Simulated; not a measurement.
# NbCo2Sn, PBE: a self-consistent calculation at fixed positions

Program: an electronic-structure code (development build), plane waves with its own PAW datasets. The cell is a known structure type with other elements put in, at an estimated volume. It was generated, and needn't be a real material.

## Input

Lengths are in Å, energies in eV and positions fractional. Keys for the starting density, mixing and convergence are left out.

```yaml
crystal:
  lattice:
    - [0.0, 3.046311, 3.046311]
    - [3.046311, 0.0, 3.046311]
    - [3.046311, 3.046311, 0.0]
  atoms:
    - { symbol: Nb, position: [0.5, 0.5, 0.5] }
    - { symbol: Co, position: [0.25, 0.25, 0.25] }
    - { symbol: Co, position: [0.75, 0.75, 0.75] }
    - { symbol: Sn, position: [0.0, 0.0, 0.0] }
kpoints:
  mp_grid: { grid: [5, 5, 5], shift: [0.0, 0.0, 0.0] }
magnetization:
  spin_polarized: false
scf:
  occupations: { method: fermi_dirac, width: 0.022 }
  lower_state_search: "off"
hamiltonian:
  pseudopotentials: { kind: paw }
  xc: pbe
basis:
  ecutwfc: 420
```

## Result

- Free energy: -20829.0771 eV per cell, -5207.2693 eV per atom (its zero depends on the PAW datasets)
- Energy extrapolated to zero smearing: -20829.0701 eV per cell
- Valence electrons: 61
- k-points at the start of the run: 10
- Spin: not polarised

Electrons near each atom are the smooth valence density's integral over a sphere (radii in Å: Nb 1.40, Co 1.39, Sn 1.40). The spheres may overlap, only waves up to 11 Å⁻¹ are summed, and the values aren't ionic charges.

| Atom | Electrons |
|---|---|
| Nb 1 | 11.53 |
| Co 2 | 16.96 |
| Co 3 | 16.96 |
| Sn 4 | 12.70 |

Long-wave Fourier components of the smooth valence density, as its integral over the cell times exp(-iG·r), in electrons:

| h k l | d, Å | Re | Im |
|---|---|---|---|
| 0 0 1 | 3.518 | 1.31 | 0.00 |
| 0 1 0 | 3.518 | 1.31 | 0.00 |
| 1 0 0 | 3.518 | 1.31 | 0.00 |
| 1 1 1 | 3.518 | 1.31 | 0.00 |
| 0 1 1 | 3.046 | -10.4 | 0.00 |
| 1 0 1 | 3.046 | -10.4 | 0.00 |
| 1 1 0 | 3.046 | -10.4 | 0.00 |
| 1 2 1 | 2.154 | 30.3 | 0.00 |
| 2 1 1 | 2.154 | 30.3 | 0.00 |
| 0 1 -1 | 2.154 | 30.3 | 0.00 |
| 1 0 -1 | 2.154 | 30.3 | 0.00 |
| 1 1 2 | 2.154 | 30.3 | 0.00 |
| 1 -1 0 | 2.154 | 30.3 | 0.00 |
| 0 1 2 | 1.837 | 1.55 | 0.00 |

This state isn't known to be the ground state.
